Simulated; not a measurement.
# Si4As8, a composed functional: a self-consistent calculation at fixed positions

Program: an electronic-structure code (development build), plane waves with its own PAW datasets. The cell is a slab in vacuum. It was generated, and needn't be a real material.

## Input

Lengths are in Å, energies in eV and positions fractional. Keys for the starting density, mixing and convergence are left out.

```yaml
crystal:
  lattice:
    - [5.968987, 0.0, 0.0]
    - [0.090706, -6.101397, 0.0]
    - [0.0, 0.0, 21.52119385]
  atoms:
    - { symbol: Si, position: [0.022264, 0.99596, 0.57279608] }
    - { symbol: Si, position: [0.501618, 0.995999, 0.42952361] }
    - { symbol: Si, position: [0.012429, 0.495938, 0.43199857] }
    - { symbol: Si, position: [0.516291, 0.483308, 0.57066393] }
    - { symbol: As, position: [0.381985, 0.384354, 0.3949595] }
    - { symbol: As, position: [0.905518, 0.613617, 0.6050405] }
    - { symbol: As, position: [0.637679, 0.107995, 0.53662094] }
    - { symbol: As, position: [0.126013, 0.875833, 0.46219923] }
    - { symbol: As, position: [0.6211, 0.618729, 0.46264887] }
    - { symbol: As, position: [0.140198, 0.382944, 0.53847024] }
    - { symbol: As, position: [0.405293, 0.879578, 0.60442099] }
    - { symbol: As, position: [0.887704, 0.118689, 0.39600867] }
kpoints:
  mp_grid: { grid: [3, 3, 1], shift: [0.0, 0.5, 0.0] }
magnetization:
  spin_polarized: false
scf:
  occupations: { method: cold, width: 0.0289 }
  lower_state_search: "off"
hamiltonian:
  pseudopotentials: { kind: paw }
  xc:
    exchange: { pbe: { weight: 1.0, kappa: 0.685, mu: 0.1563 } }
    correlation: pbe
efield:
  axis: 3
  dipole_correction: true
  amplitude: 0.213
basis:
  ecutwfc: 420
```

## Result

- Free energy: -41079.5442 eV per cell, -3423.2953 eV per atom (its zero depends on the PAW datasets)
- Energy extrapolated to zero smearing: -41079.5444 eV per cell
- Valence electrons: 136
- k-points at the start of the run: 5
- Spin: not polarised

Electrons near each atom are the smooth valence density's integral over a sphere (radii in Å: Si 1.40, As 1.40). The spheres may overlap, only waves up to 11 Å⁻¹ are summed, and the values aren't ionic charges.

| Atom | Electrons |
|---|---|
| Si 1 | 3.26 |
| Si 2 | 3.28 |
| Si 3 | 3.33 |
| Si 4 | 3.27 |
| As 5 | 14.01 |
| As 6 | 13.98 |
| As 7 | 14.11 |
| As 8 | 14.11 |
| As 9 | 14.09 |
| As 10 | 14.15 |
| As 11 | 13.99 |
| As 12 | 13.97 |

Long-wave Fourier components of the smooth valence density, as its integral over the cell times exp(-iG·r), in electrons:

| h k l | d, Å | Re | Im |
|---|---|---|---|
| 0 0 1 | 21.521 | -119 | 0.07 |
| 0 0 2 | 10.761 | 75.0 | -0.08 |
| 0 0 3 | 7.174 | -23.4 | 0.00 |
| 0 1 0 | 6.101 | -0.37 | 0.85 |
| 1 0 0 | 5.968 | -0.16 | -1.12 |
| 0 1 1 | 5.870 | -13.2 | -0.90 |
| 0 1 -1 | 5.870 | 13.6 | -0.78 |
| 1 0 1 | 5.751 | -0.05 | 1.02 |
| 1 0 -1 | 5.751 | 0.48 | 0.86 |
| 0 0 4 | 5.380 | -16.7 | 0.16 |
| 0 1 2 | 5.308 | 18.0 | 0.86 |
| 0 1 -2 | 5.308 | -17.6 | 0.71 |
| 1 0 2 | 5.219 | -0.03 | -0.52 |
| 1 0 -2 | 5.219 | -0.71 | -0.41 |

This state isn't known to be the ground state.
